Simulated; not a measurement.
# Ca2Ti2Si2O10, revPBE +U: a self-consistent calculation at fixed positions

Program: an electronic-structure code (development build), plane waves with its own PAW datasets. The cell matches entry 9000513 of the Crystallography Open Database, at 1.001 times its volume per atom.

## Input

Lengths are in Å, energies in eV and positions fractional. Keys for the starting density, mixing and convergence are left out.

```yaml
crystal:
  lattice:
    - [-7.08434367, 0.0, 0.0]
    - [-1.31795997, -4.37733024, 3.02389353]
    - [-1.31795997, 4.37733024, 3.02389353]
  atoms:
    - { symbol: Ca, position: [0.75, 0.8309, 0.6691] }
    - { symbol: Ca, position: [0.25, 0.1691, 0.3309] }
    - { symbol: Ti, position: [0.5, 0.5, 0.0] }
    - { symbol: Ti, position: [0.0, 0.5, 0.0] }
    - { symbol: Si, position: [0.25, 0.8172, 0.6828] }
    - { symbol: Si, position: [0.75, 0.1828, 0.3172] }
    - { symbol: O, position: [0.25, 0.429, 0.071] }
    - { symbol: O, position: [0.75, 0.571, 0.929] }
    - { symbol: O, position: [0.0907, 0.1174, 0.7508] }
    - { symbol: O, position: [0.4093, 0.7492, 0.3826] }
    - { symbol: O, position: [0.9093, 0.8826, 0.2492] }
    - { symbol: O, position: [0.5907, 0.2508, 0.6174] }
    - { symbol: O, position: [0.6183, 0.1881, 0.1083] }
    - { symbol: O, position: [0.8817, 0.3917, 0.3119] }
    - { symbol: O, position: [0.3817, 0.8119, 0.8917] }
    - { symbol: O, position: [0.1183, 0.6083, 0.6881] }
kpoints:
  mp_grid: { grid: [3, 4, 4], shift: [0.0, 0.5, 0.5] }
magnetization:
  spin_polarized: false
scf:
  occupations: { method: fermi_dirac, width: 0.0219 }
hamiltonian:
  pseudopotentials: { kind: paw }
  xc: revpbe
  hubbard:
    projectors: all-electron-ortho-atomic
    sites: [{ species: Ti, l: d, u: 1.9, j: 0.54 }]
basis:
  ecutwfc: 420
```

## Result

- Free energy: -15629.7356 eV per cell, -976.8585 eV per atom (its zero depends on the PAW datasets)
- Energy extrapolated to zero smearing: -15629.7356 eV per cell
- Valence electrons: 112
- k-points at the start of the run: 16
- Spin: not polarised

Electrons near each atom are the smooth valence density's integral over a sphere (radii in Å: Ca 1.40, Ti 1.40, Si 1.40, O 0.95). The spheres may overlap, only waves up to 11 Å⁻¹ are summed, and the values aren't ionic charges.

| Atom | Electrons |
|---|---|
| Ca 1 | 8.51 |
| Ca 2 | 8.51 |
| Ti 3 | 11.86 |
| Ti 4 | 11.86 |
| Si 5 | 7.05 |
| Si 6 | 7.05 |
| O 7 | 5.80 |
| O 8 | 5.80 |
| O 9 | 5.85 |
| O 10 | 5.85 |
| O 11 | 5.85 |
| O 12 | 5.85 |
| O 13 | 5.86 |
| O 14 | 5.86 |
| O 15 | 5.86 |
| O 16 | 5.86 |

Eigenvalues of the Hubbard occupation matrices (for one spin):

- Ti 3 3d: 0.14 0.17 0.20 0.27 0.31
- Ti 4 3d: 0.14 0.17 0.20 0.27 0.31

Long-wave Fourier components of the smooth valence density, as its integral over the cell times exp(-iG·r), in electrons:

| h k l | d, Å | Re | Im |
|---|---|---|---|
| 0 0 1 | 4.976 | 15.9 | 0.00 |
| 0 1 0 | 4.976 | -15.9 | 0.00 |
| 1 0 1 | 4.781 | -2.95 | 0.00 |
| 1 1 0 | 4.781 | -2.95 | 0.00 |
| 0 1 -1 | 4.377 | -10.1 | 0.00 |
| 1 1 -1 | 3.630 | -0.57 | 0.00 |
| 1 -1 1 | 3.630 | 0.57 | 0.00 |
| 1 0 -1 | 3.441 | -1.47 | 0.00 |
| 1 -1 0 | 3.441 | -1.47 | 0.00 |
| 2 0 1 | 3.252 | 27.9 | 0.00 |
| 2 1 0 | 3.252 | -27.9 | 0.00 |
| 2 0 0 | 3.247 | 0.67 | 0.00 |
| 0 1 1 | 3.024 | -29.5 | 0.00 |
| 2 1 1 | 2.853 | 7.17 | 0.00 |

This state isn't known to be the ground state.
